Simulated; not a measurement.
# Co2VGa, a composed functional: a self-consistent calculation at fixed positions

Program: an electronic-structure code (development build), plane waves with its own PAW datasets. The cell is strained, with displaced atoms. It was generated, and needn't be a real material.

## Input

Lengths are in Å, energies in eV and positions fractional. Keys for the starting density, mixing and convergence are left out.

```yaml
crystal:
  lattice:
    - [0.017218, 2.898386, 2.938383]
    - [2.95524, -0.001839, 2.95744]
    - [2.987501, 2.949703, -0.0341]
  atoms:
    - { symbol: Co, position: [0.299123, 0.18696, 0.28448] }
    - { symbol: Co, position: [0.752871, 0.666168, 0.787119] }
    - { symbol: V, position: [0.508756, 0.561265, 0.458624] }
    - { symbol: Ga, position: [0.089418, 0.855343, 0.016441] }
kpoints:
  mp_grid: { grid: [5, 5, 5], shift: [0.0, 0.0, 0.0] }
magnetization:
  spin_polarized: false
scf:
  occupations: { method: fermi_dirac }
  lower_state_search: "off"
hamiltonian:
  pseudopotentials: { kind: paw }
  xc: { exchange: r2scan, correlation: pbesol }
basis:
  ecutwfc: 500
```

## Result

- Free energy: -16986.6239 eV per cell, -4246.6560 eV per atom (its zero depends on the PAW datasets)
- Energy extrapolated to zero smearing: -16986.5416 eV per cell
- Valence electrons: 60
- k-points at the start of the run: 63
- Spin: not polarised

Electrons near each atom are the smooth valence density's integral over a sphere (radii in Å: Co 1.39, V 1.40, Ga 1.40). The spheres may overlap, only waves up to 11 Å⁻¹ are summed, and the values aren't ionic charges.

| Atom | Electrons |
|---|---|
| Co 1 | 17.05 |
| Co 2 | 16.99 |
| V 3 | 12.59 |
| Ga 4 | 12.61 |

Long-wave Fourier components of the smooth valence density, as the integral over the cell of the density times exp(-iG·r), in electrons:

| h k l | d, Å | Re | Im |
|---|---|---|---|
| 0 0 1 | 3.453 | 1.13 | -3.44 |
| 0 1 0 | 3.403 | -3.99 | 10.4 |
| 1 1 1 | 3.400 | 5.94 | 4.38 |
| 1 0 0 | 3.373 | -4.67 | -4.04 |
| 1 1 0 | 2.965 | -7.54 | -7.75 |
| 0 1 1 | 2.962 | -9.99 | -0.39 |
| 1 0 1 | 2.924 | -7.87 | 5.53 |
| 0 1 -1 | 2.101 | 23.9 | 15.1 |
| 1 0 -1 | 2.101 | 31.7 | -3.80 |
| 1 1 2 | 2.099 | 32.4 | -1.47 |
| 1 2 1 | 2.090 | 24.3 | 13.1 |
| 1 -1 0 | 2.064 | 22.1 | -16.6 |
| 2 1 1 | 2.063 | 30.8 | -5.22 |
| 1 1 -1 | 1.800 | -1.38 | 4.09 |

This state isn't known to be the ground state. Spin polarisation was switched off, and a magnetic state may lie much lower.
